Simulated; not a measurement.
# TeClCu3S3, PBE: a self-consistent calculation at fixed positions

Program: an electronic-structure code (development build), plane waves with its own PAW datasets. The cell is disordered. It was generated, and needn't be a real material.

## Input

Lengths are in Å, energies in eV and positions fractional. Keys for the starting density, mixing and convergence are left out.

```yaml
crystal:
  lattice:
    - [5.449151, 0.497604, 1.124695]
    - [0.747852, 5.330198, -0.220126]
    - [-0.794385, 1.504528, 5.735547]
  atoms:
    - { symbol: Te, position: [0.00953, 0.401952, 0.757831] }
    - { symbol: Cl, position: [0.447775, 0.699794, 0.430675] }
    - { symbol: Cu, position: [0.550847, 0.126859, 0.573513] }
    - { symbol: Cu, position: [0.668263, 0.965563, 0.055764] }
    - { symbol: Cu, position: [0.268328, 0.390967, 0.180383] }
    - { symbol: S, position: [0.050812, 0.025367, 0.478026] }
    - { symbol: S, position: [0.763608, 0.426637, 0.192007] }
    - { symbol: S, position: [0.19701, 0.86478, 0.893107] }
kpoints:
  mp_grid: { grid: [4, 4, 3], shift: [0.0, 0.0, 0.0] }
magnetization:
  spin_polarized: false
scf:
  occupations: { method: fermi_dirac }
  lower_state_search: "off"
hamiltonian:
  pseudopotentials: { kind: paw }
  xc: pbe
basis:
  ecutwfc: 420
```

## Result

- Free energy: -30636.2972 eV per cell, -3829.5371 eV per atom (its zero depends on the PAW datasets)
- Energy extrapolated to zero smearing: -30636.2352 eV per cell
- Valence electrons: 98
- k-points at the start of the run: 26
- Spin: not polarised

Electrons near each atom are the smooth valence density's integral over a sphere (radii in Å: Te 1.40, Cl 1.28, Cu 1.40, S 1.32). The spheres may overlap, only waves up to 11 Å⁻¹ are summed, and the values aren't ionic charges.

| Atom | Electrons |
|---|---|
| Te 1 | 13.84 |
| Cl 2 | 6.15 |
| Cu 3 | 17.97 |
| Cu 4 | 17.91 |
| Cu 5 | 18.02 |
| S 6 | 5.01 |
| S 7 | 5.03 |
| S 8 | 5.02 |

Long-wave Fourier components of the smooth valence density, as its integral over the cell times exp(-iG·r), in electrons:

| h k l | d, Å | Re | Im |
|---|---|---|---|
| 0 0 1 | 5.866 | 4.35 | -5.14 |
| 1 0 0 | 5.449 | -12.8 | -0.51 |
| 0 1 0 | 5.177 | 6.55 | -21.0 |
| 0 1 1 | 4.276 | -0.43 | 13.6 |
| 1 1 0 | 4.205 | -25.4 | 23.6 |
| 1 0 1 | 4.089 | 1.33 | 13.8 |
| 1 0 -1 | 3.903 | 14.1 | -7.73 |
| 1 1 1 | 3.752 | 1.39 | 4.55 |
| 0 1 -1 | 3.579 | -4.40 | 0.84 |
| 1 -1 0 | 3.422 | -15.2 | 23.0 |
| 1 1 -1 | 3.158 | -20.4 | 6.77 |
| 1 -1 -1 | 3.076 | -4.21 | 39.5 |
| 0 0 2 | 2.933 | 4.63 | -26.9 |
| 1 -1 1 | 2.849 | 19.4 | -2.02 |

This state isn't known to be the ground state.
